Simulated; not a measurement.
# Br6Pb2Cs2, PBE: a self-consistent calculation at fixed positions

Program: an electronic-structure code (development build), plane waves with its own PAW datasets. The cell is a crystal's, with a point defect. It was generated, and needn't be a real material.

## Input

Lengths are in Å, energies in eV and positions fractional. Keys for the starting density, mixing and convergence are left out.

```yaml
crystal:
  lattice:
    - [11.654037, -0.033061, 0.050489]
    - [-0.01653, 5.791391, 0.009655]
    - [0.025244, 0.009655, 5.706296]
  atoms:
    - { symbol: Br, position: [0.00132, 0.533454, 0.525712] }
    - { symbol: Br, position: [0.506235, 0.511077, 0.482833] }
    - { symbol: Br, position: [0.264485, 0.038412, 0.53462] }
    - { symbol: Br, position: [0.755969, 0.000342, 0.537315] }
    - { symbol: Br, position: [0.254374, 0.556358, 0.005298] }
    - { symbol: Pb, position: [0.769182, 0.500519, 0.013547] }
    - { symbol: Pb, position: [0.230736, 0.519276, 0.533596] }
    - { symbol: Br, position: [0.721491, 0.45221, 0.521532] }
    - { symbol: Cs, position: [0.012371, 0.978088, 0.02736] }
    - { symbol: Cs, position: [0.513654, 0.039718, 0.956506] }
kpoints:
  mp_grid: { grid: [2, 3, 3], shift: [0.0, 0.5, 0.5] }
magnetization:
  spin_polarized: false
scf:
  occupations: { method: fermi_dirac, width: 0.1132 }
hamiltonian:
  pseudopotentials: { kind: paw }
  xc: pbe
total_charge: 2
basis:
  ecutwfc: 420
```

## Result

- Free energy: -51869.1332 eV per cell, -5186.9133 eV per atom (its zero depends on the PAW datasets)
- Energy extrapolated to zero smearing: -51869.0199 eV per cell
- Valence electrons: 86
- k-points at the start of the run: 10
- Spin: not polarised

Electrons near each atom are the smooth valence density's integral over a sphere (radii in Å: Br 1.40, Pb 1.40, Cs 1.40). The spheres may overlap, only waves up to 11 Å⁻¹ are summed, and the values aren't ionic charges.

| Atom | Electrons |
|---|---|
| Br 1 | 5.99 |
| Br 2 | 5.95 |
| Br 3 | 6.00 |
| Br 4 | 5.91 |
| Br 5 | 6.01 |
| Pb 6 | 11.68 |
| Pb 7 | 11.82 |
| Br 8 | 5.99 |
| Cs 9 | 6.64 |
| Cs 10 | 6.64 |

Long-wave Fourier components of the smooth valence density, as its integral over the cell times exp(-iG·r), in electrons:

| h k l | d, Å | Re | Im |
|---|---|---|---|
| 1 0 0 | 11.654 | 1.47 | -0.12 |
| 2 0 0 | 5.827 | -19.8 | -2.76 |
| 0 1 0 | 5.791 | -20.2 | 1.25 |
| 0 0 1 | 5.706 | -9.23 | 5.39 |
| 1 -1 0 | 5.198 | -5.13 | -3.36 |
| 1 1 0 | 5.174 | 1.80 | 3.66 |
| 1 0 1 | 5.143 | 3.14 | 9.41 |
| 1 0 -1 | 5.107 | -0.84 | 11.7 |
| 2 -1 0 | 4.119 | 18.6 | 0.90 |
| 2 1 0 | 4.096 | 18.2 | 1.40 |
| 2 0 1 | 4.095 | 9.04 | 1.17 |
| 0 1 1 | 4.072 | 9.38 | 1.58 |
| 2 0 -1 | 4.059 | 7.57 | 6.74 |
| 0 1 -1 | 4.058 | 8.30 | 0.43 |

This state isn't known to be the ground state.
